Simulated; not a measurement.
# CsF6Bi, PBE: a self-consistent calculation at fixed positions

Program: an electronic-structure code (development build), plane waves with its own PAW datasets. The cell is a slab in vacuum. It was generated, and needn't be a real material.

## Input

Lengths are in Å, energies in eV and positions fractional. Keys for the starting density, mixing and convergence are left out.

```yaml
crystal:
  lattice:
    - [5.16155, 0.0, 0.0]
    - [-0.479314, 5.516048, 0.0]
    - [0.0, 0.0, 17.031779]
  atoms:
    - { symbol: Cs, position: [0.420244, 0.442668, 0.128044] }
    - { symbol: F, position: [0.977592, 0.616603, 0.226929] }
    - { symbol: F, position: [0.6483, 0.034541, 0.201725] }
    - { symbol: F, position: [0.736082, 0.826609, 0.015278] }
    - { symbol: F, position: [0.845228, 0.219116, 0.052419] }
    - { symbol: F, position: [0.145232, 0.905522, 0.077102] }
    - { symbol: F, position: [0.215961, 0.059598, 0.251327] }
    - { symbol: Bi, position: [0.817613, 0.872823, 0.296097] }
kpoints:
  mp_grid: { grid: [4, 3, 1], shift: [0.5, 0.5, 0.0] }
magnetization:
  spin_polarized: false
scf:
  occupations: { method: fermi_dirac }
  lower_state_search: "off"
hamiltonian:
  pseudopotentials: { kind: paw }
  xc: pbe
basis:
  ecutwfc: 420
```

## Result

- Free energy: -22911.0139 eV per cell, -2863.8767 eV per atom (its zero depends on the PAW datasets)
- Energy extrapolated to zero smearing: -22910.8116 eV per cell
- Valence electrons: 66
- k-points at the start of the run: 6
- Spin: not polarised

Electrons near each atom are the smooth valence density's integral over a sphere (radii in Å: Cs 1.40, F 0.96, Bi 1.40). The spheres may overlap, only waves up to 11 Å⁻¹ are summed, and the values aren't ionic charges.

| Atom | Electrons |
|---|---|
| Cs 1 | 6.68 |
| F 2 | 6.64 |
| F 3 | 6.62 |
| F 4 | 6.36 |
| F 5 | 6.41 |
| F 6 | 6.41 |
| F 7 | 6.57 |
| Bi 8 | 12.66 |

Long-wave Fourier components of the smooth valence density, as its integral over the cell times exp(-iG·r), in electrons:

| h k l | d, Å | Re | Im |
|---|---|---|---|
| 0 0 1 | 17.032 | 24.9 | -46.7 |
| 0 0 2 | 8.516 | -14.5 | -17.3 |
| 0 0 3 | 5.677 | 7.12 | 6.38 |
| 0 1 0 | 5.516 | 19.9 | 9.75 |
| 0 1 1 | 5.248 | 11.0 | -14.9 |
| 0 1 -1 | 5.248 | -3.05 | 13.6 |
| 1 0 0 | 5.142 | 10.6 | 13.8 |
| 1 0 1 | 4.923 | 8.45 | -3.95 |
| 1 0 -1 | 4.923 | -5.66 | 11.6 |
| 0 1 2 | 4.630 | -11.2 | -2.84 |
| 0 1 -2 | 4.630 | -0.30 | -5.85 |
| 1 0 2 | 4.402 | -7.45 | 2.86 |
| 1 0 -2 | 4.402 | 0.95 | -1.28 |
| 0 0 4 | 4.258 | 17.8 | -14.0 |

This state isn't known to be the ground state.
